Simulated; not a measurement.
# Cu2S2, PBE: a self-consistent calculation at fixed positions

Program: an electronic-structure code (development build), plane waves with its own PAW datasets. The cell is a known structure type with other elements put in, at an estimated volume. It was generated, and needn't be a real material.

## Input

Lengths are in Å, energies in eV and positions fractional. Keys for the starting density, mixing and convergence are left out.

```yaml
crystal:
  lattice:
    - [3.75131399, 0.0, 0.0]
    - [0.0, 3.75131399, 0.0]
    - [0.0, 0.0, 5.12790925]
  atoms:
    - { symbol: Cu, position: [0.75, 0.25, 0.0], spin: 1, spin_axis: [1.0, 0.0, 0.0] }
    - { symbol: Cu, position: [0.25, 0.75, 0.0], spin: 1, spin_axis: [1.0, 0.0, 0.0] }
    - { symbol: S, position: [0.25, 0.25, 0.2523] }
    - { symbol: S, position: [0.75, 0.75, 0.7477] }
kpoints:
  mp_grid: { grid: [5, 5, 4], shift: [0.5, 0.5, 0.5] }
magnetization:
  noncollinear: true
  spin_orbit: false
  spin_spiral: { q: [0.131, -0.47, -0.298] }
scf:
  occupations: { method: fermi_dirac, width: 0.1316 }
hamiltonian:
  pseudopotentials: { kind: paw }
  xc: pbe
basis:
  ecutwfc: 420
```

## Result

- Free energy: -15054.7593 eV per cell, -3763.6898 eV per atom (its zero depends on the PAW datasets)
- Energy extrapolated to zero smearing: -15054.6568 eV per cell
- Valence electrons: 50
- k-points at the start of the run: 50
- Spin: spinor wavefunctions, with every site's spin moment under 0.01 μB

Electrons near each atom are the smooth valence density's integral over a sphere (radii in Å: Cu 1.40, S 1.32). The spheres may overlap, only waves up to 11 Å⁻¹ are summed, and the values aren't ionic charges.

| Atom | Electrons |
|---|---|
| Cu 1 | 18.98 |
| Cu 2 | 18.98 |
| S 3 | 5.37 |
| S 4 | 5.37 |

Long-wave Fourier components of the smooth valence density, as the integral over the cell of the density times exp(-iG·r), in electrons:

| h k l | d, Å | Re | Im |
|---|---|---|---|
| 0 0 1 | 5.128 | 34.0 | 0.00 |
| 0 1 1 | 3.028 | -5.24 | 0.00 |
| 0 1 -1 | 3.028 | 5.24 | 0.00 |
| 1 0 1 | 3.028 | -5.24 | 0.00 |
| 1 0 -1 | 3.028 | 5.24 | 0.00 |
| 1 1 0 | 2.653 | 23.2 | 0.00 |
| 1 -1 0 | 2.653 | -23.2 | 0.00 |
| 0 0 2 | 2.564 | 23.1 | 0.00 |
| 1 1 1 | 2.356 | 25.5 | 0.00 |
| 1 1 -1 | 2.356 | 25.5 | 0.00 |
| 1 -1 1 | 2.356 | -25.5 | 0.00 |
| 1 -1 -1 | 2.356 | -25.5 | 0.00 |
| 0 1 2 | 2.117 | -0.06 | 0.00 |
| 0 1 -2 | 2.117 | 0.06 | 0.00 |

This state isn't known to be the ground state.
